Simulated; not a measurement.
# Ni2Ta2N2, a composed functional: a self-consistent calculation at fixed positions

Program: an electronic-structure code (development build), plane waves with its own PAW datasets. The cell is a known structure type with other elements put in, at an estimated volume. It was generated, and needn't be a real material.

## Input

Lengths are in Å, energies in eV and positions fractional. Keys for the starting density, mixing and convergence are left out.

```yaml
crystal:
  lattice:
    - [2.92610804, 0.0, 0.0]
    - [0.0, 2.92610804, 0.0]
    - [0.0, 0.0, 7.40786827]
  atoms:
    - { symbol: Ni, position: [0.0, 0.5, 0.9] }
    - { symbol: Ni, position: [0.5, 0.0, 0.1] }
    - { symbol: Ta, position: [0.0, 0.5, 0.335] }
    - { symbol: Ta, position: [0.5, 0.0, 0.665] }
    - { symbol: "N", position: [0.0, 0.5, 0.617] }
    - { symbol: "N", position: [0.5, 0.0, 0.383] }
kpoints:
  mp_grid: { grid: [6, 6, 3], shift: [0.5, 0.5, 0.0] }
magnetization:
  spin_polarized: false
scf:
  occupations: { method: fermi_dirac }
  lower_state_search: "off"
hamiltonian:
  pseudopotentials: { kind: paw }
  xc: { exchange: { slater: 0.25, b88: 0.75 }, correlation: lyp }
basis:
  ecutwfc: 420
```

## Result

- Free energy: -32136.4036 eV per cell, -5356.0673 eV per atom (its zero depends on the PAW datasets)
- Energy extrapolated to zero smearing: -32136.3533 eV per cell
- Valence electrons: 72
- k-points at the start of the run: 12
- Spin: not polarised

Electrons near each atom are the smooth valence density's integral over a sphere (radii in Å: Ni 1.38, Ta 1.40, N 1.02). The spheres may overlap, only waves up to 11 Å⁻¹ are summed, and the values aren't ionic charges.

| Atom | Electrons |
|---|---|
| Ni 1 | 17.91 |
| Ni 2 | 17.91 |
| Ta 3 | 11.96 |
| Ta 4 | 11.96 |
| N 5 | 5.31 |
| N 6 | 5.31 |

Long-wave Fourier components of the smooth valence density, as its integral over the cell times exp(-iG·r), in electrons:

| h k l | d, Å | Re | Im |
|---|---|---|---|
| 0 0 1 | 7.408 | 9.17 | 0.00 |
| 0 0 2 | 3.704 | 2.17 | 0.00 |
| 0 1 1 | 2.721 | 0.00 | -9.42 |
| 0 1 -1 | 2.721 | 0.00 | 9.42 |
| 1 0 1 | 2.721 | 0.00 | 9.42 |
| 1 0 -1 | 2.721 | 0.00 | -9.42 |
| 0 0 3 | 2.469 | 5.90 | 0.00 |
| 0 1 2 | 2.296 | 0.00 | -24.8 |
| 0 1 -2 | 2.296 | 0.00 | 24.8 |
| 1 0 2 | 2.296 | 0.00 | 24.8 |
| 1 0 -2 | 2.296 | 0.00 | -24.8 |
| 1 1 0 | 2.069 | -33.3 | 0.00 |
| 1 -1 0 | 2.069 | -33.3 | 0.00 |
| 1 1 1 | 1.993 | -10.2 | 0.00 |

This state isn't known to be the ground state.
